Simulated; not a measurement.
# CsHgBr3, r2SCAN: a self-consistent calculation at fixed positions

Program: an electronic-structure code (development build), plane waves with its own PAW datasets. The cell is strained, with displaced atoms. It was generated, and needn't be a real material.

## Input

Lengths are in Å, energies in eV and positions fractional. Keys for the starting density, mixing and convergence are left out.

```yaml
crystal:
  lattice:
    - [5.608074, -0.107873, -0.012489]
    - [-0.107873, 5.876716, -0.135854]
    - [-0.012489, -0.135854, 5.760531]
  atoms:
    - { symbol: Cs, position: [0.010983, 0.004916, 0.976674] }
    - { symbol: Hg, position: [0.52787, 0.47824, 0.514183] }
    - { symbol: Br, position: [0.995769, 0.512133, 0.558224] }
    - { symbol: Br, position: [0.531447, 0.997418, 0.481377] }
    - { symbol: Br, position: [0.487784, 0.48461, 0.007138] }
kpoints:
  mp_grid: { grid: [3, 3, 3], shift: [0.0, 0.0, 0.0] }
magnetization:
  spin_polarized: false
scf:
  occupations: { method: fermi_dirac }
  lower_state_search: "off"
hamiltonian:
  pseudopotentials: { kind: paw }
  xc: r2scan
basis:
  ecutwfc: 500
```

## Result

- Free energy: -27897.9882 eV per cell, -5579.5976 eV per atom (its zero depends on the PAW datasets)
- Energy extrapolated to zero smearing: -27897.9716 eV per cell
- Valence electrons: 50
- k-points at the start of the run: 14
- Spin: not polarised

Electrons near each atom are the smooth valence density's integral over a sphere (radii in Å: Cs 1.40, Hg 1.40, Br 1.40). The spheres may overlap, only waves up to 11 Å⁻¹ are summed, and the values aren't ionic charges.

| Atom | Electrons |
|---|---|
| Cs 1 | 6.67 |
| Hg 2 | 18.37 |
| Br 3 | 6.07 |
| Br 4 | 6.04 |
| Br 5 | 6.04 |

Long-wave Fourier components of the smooth valence density, as its integral over the cell times exp(-iG·r), in electrons:

| h k l | d, Å | Re | Im |
|---|---|---|---|
| 0 1 0 | 5.869 | -16.3 | -2.58 |
| 0 0 1 | 5.756 | -16.0 | 3.55 |
| 1 0 0 | 5.605 | -16.0 | 3.36 |
| 0 1 -1 | 4.209 | 15.1 | 3.67 |
| 1 -1 0 | 4.132 | 14.9 | -4.48 |
| 1 0 -1 | 4.027 | 15.4 | -5.84 |
| 0 1 1 | 4.016 | 14.9 | -1.38 |
| 1 0 1 | 4.004 | 15.0 | -2.61 |
| 1 1 0 | 3.979 | 15.2 | 0.69 |
| 1 -1 1 | 3.403 | 1.60 | 4.28 |
| 1 1 -1 | 3.329 | -0.12 | -0.76 |
| 1 -1 -1 | 3.312 | 0.04 | 2.84 |
| 1 1 1 | 3.220 | -0.25 | 0.74 |
| 0 2 0 | 2.934 | 22.8 | 3.34 |

This state isn't known to be the ground state.
